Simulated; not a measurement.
# Ni3S2Zr2, PBE: a self-consistent calculation at fixed positions

Program: an electronic-structure code (development build), plane waves with its own PAW datasets. The cell is a known structure type with other elements put in, then strained and with its atoms displaced. It was generated, and needn't be a real material.

## Input

Lengths are in Å, energies in eV and positions fractional. Keys for the starting density, mixing and convergence are left out.

```yaml
crystal:
  lattice:
    - [2.611427, 4.297577, -0.033231]
    - [-2.63528, 4.311348, 0.00031]
    - [-0.020486, -2.885756, 4.290725]
  atoms:
    - { symbol: Ni, position: [0.002637, 0.007104, 0.503202], spin: 2, spin_axis: [0.31472, -0.5251, 0.79071] }
    - { symbol: Ni, position: [0.519124, 0.999528, 0.506086], spin: 2, spin_axis: [-0.06485, 0.98231, 0.1757] }
    - { symbol: Ni, position: [1.8e-05, 0.504765, 0.499272], spin: 2, spin_axis: [0.66389, 0.62227, 0.41477] }
    - { symbol: S, position: [0.276503, 0.273359, 0.836623] }
    - { symbol: S, position: [0.726086, 0.70784, 0.156056] }
    - { symbol: Zr, position: [0.496386, 0.49498, 0.490099] }
    - { symbol: Zr, position: [0.000701, 0.990368, 0.999863] }
kpoints:
  mp_grid: { grid: [4, 4, 4], shift: [0.0, 0.0, 0.5] }
magnetization:
  noncollinear: true
  spin_orbit: false
scf:
  occupations: { method: gaussian, width: 0.0597 }
hamiltonian:
  pseudopotentials: { kind: paw }
  xc: pbe
basis:
  ecutwfc: 420
```

## Result

- Free energy: -27693.6147 eV per cell, -3956.2307 eV per atom (its zero depends on the PAW datasets)
- Energy extrapolated to zero smearing: -27693.6096 eV per cell
- Valence electrons: 90
- k-points at the start of the run: 64
- Spin: spinor wavefunctions, with every site's spin moment under 0.01 μB

Electrons near each atom are the smooth valence density's integral over a sphere (radii in Å: Ni 1.38, S 1.32, Zr 1.40). The spheres may overlap, only waves up to 11 Å⁻¹ are summed, and the values aren't ionic charges.

| Atom | Electrons |
|---|---|
| Ni 1 | 18.84 |
| Ni 2 | 18.64 |
| Ni 3 | 18.73 |
| S 4 | 5.97 |
| S 5 | 5.92 |
| Zr 6 | 10.26 |
| Zr 7 | 10.17 |

Long-wave Fourier components of the smooth valence density, as its integral over the cell times exp(-iG·r), in electrons:

| h k l | d, Å | Re | Im |
|---|---|---|---|
| 0 0 1 | 4.279 | -42.5 | 0.44 |
| 0 1 0 | 4.248 | 13.9 | -0.05 |
| 1 0 0 | 4.201 | 14.4 | 1.39 |
| 1 1 -1 | 4.090 | 13.8 | -0.66 |
| 1 0 -1 | 3.694 | -6.57 | -1.34 |
| 0 1 -1 | 3.667 | -6.64 | -0.78 |
| 1 1 0 | 3.562 | -6.58 | 1.73 |
| 1 -1 0 | 2.623 | 1.27 | 0.90 |
| 0 1 1 | 2.620 | -0.07 | 1.97 |
| 1 0 1 | 2.588 | -0.27 | -1.13 |
| 1 1 -2 | 2.583 | -0.20 | 0.67 |
| 1 2 -1 | 2.523 | 0.52 | 1.92 |
| 2 1 -1 | 2.512 | 0.74 | 3.14 |
| 1 -1 -1 | 2.250 | 13.0 | -1.37 |

This state isn't known to be the ground state.
